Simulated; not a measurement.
# Ag8S4, r2SCAN: a self-consistent calculation at fixed positions

Program: an electronic-structure code (development build), plane waves with its own PAW datasets. The cell is strained, with displaced atoms. It was generated, and needn't be a real material.

## Input

Lengths are in Å, energies in eV and positions fractional. Keys for the starting density, mixing and convergence are left out.

```yaml
crystal:
  lattice:
    - [4.140411, -0.027821, -0.07235]
    - [-0.039107, 5.808654, 0.021567]
    - [-0.677738, 0.033428, 7.975335]
  atoms:
    - { symbol: Ag, position: [0.761119, 0.010628, 0.303982] }
    - { symbol: Ag, position: [0.854761, 0.497436, 0.202154] }
    - { symbol: Ag, position: [0.248649, 0.95487, 0.682151] }
    - { symbol: Ag, position: [0.293621, 0.464414, 0.792954] }
    - { symbol: Ag, position: [0.300043, 0.292331, 0.442412] }
    - { symbol: Ag, position: [0.24641, 0.817945, 0.099414] }
    - { symbol: Ag, position: [0.716895, 0.696963, 0.560409] }
    - { symbol: Ag, position: [0.83198, 0.231083, 0.932891] }
    - { symbol: S, position: [0.187377, 0.306471, 0.119465] }
    - { symbol: S, position: [0.217953, 0.784717, 0.356183] }
    - { symbol: S, position: [0.815372, 0.77302, 0.89745] }
    - { symbol: S, position: [0.783871, 0.255813, 0.613065] }
kpoints:
  mp_grid: { grid: [5, 3, 3], shift: [0.5, 0.5, 0.5] }
magnetization:
  spin_polarized: false
scf:
  occupations: { method: gaussian, width: 0.0107 }
  lower_state_search: "off"
hamiltonian:
  pseudopotentials: { kind: paw }
  xc: r2scan
basis:
  ecutwfc: 500
```

## Result

- Free energy: -64449.0805 eV per cell, -5370.7567 eV per atom (its zero depends on the PAW datasets)
- Energy extrapolated to zero smearing: -64449.0805 eV per cell
- Valence electrons: 176
- k-points at the start of the run: 23
- Spin: not polarised

Electrons near each atom are the smooth valence density's integral over a sphere (radii in Å: Ag 1.40, S 1.32). The spheres may overlap, only waves up to 11 Å⁻¹ are summed, and the values aren't ionic charges.

| Atom | Electrons |
|---|---|
| Ag 1 | 18.24 |
| Ag 2 | 18.69 |
| Ag 3 | 18.08 |
| Ag 4 | 18.06 |
| Ag 5 | 18.27 |
| Ag 6 | 18.57 |
| Ag 7 | 18.16 |
| Ag 8 | 18.56 |
| S 9 | 6.38 |
| S 10 | 5.88 |
| S 11 | 5.43 |
| S 12 | 5.52 |

Long-wave Fourier components of the smooth valence density, as the integral over the cell of the density times exp(-iG·r), in electrons:

| h k l | d, Å | Re | Im |
|---|---|---|---|
| 0 0 1 | 7.962 | -4.92 | -4.37 |
| 0 1 0 | 5.808 | -1.35 | -2.01 |
| 0 1 1 | 4.708 | -2.98 | -7.49 |
| 0 1 -1 | 4.677 | -8.44 | 0.14 |
| 1 0 0 | 4.119 | 11.0 | -4.26 |
| 0 0 2 | 3.981 | -8.79 | -6.25 |
| 1 0 -1 | 3.821 | -1.89 | 10.1 |
| 1 0 1 | 3.515 | 33.2 | -9.58 |
| 1 -1 0 | 3.380 | -2.34 | 2.28 |
| 1 1 0 | 3.340 | 0.64 | -6.23 |
| 0 1 2 | 3.295 | 32.2 | -6.72 |
| 0 1 -2 | 3.273 | -31.7 | -3.40 |
| 1 -1 -1 | 3.215 | -32.9 | -7.23 |
| 1 1 -1 | 3.170 | 24.6 | -13.8 |

This state isn't known to be the ground state.
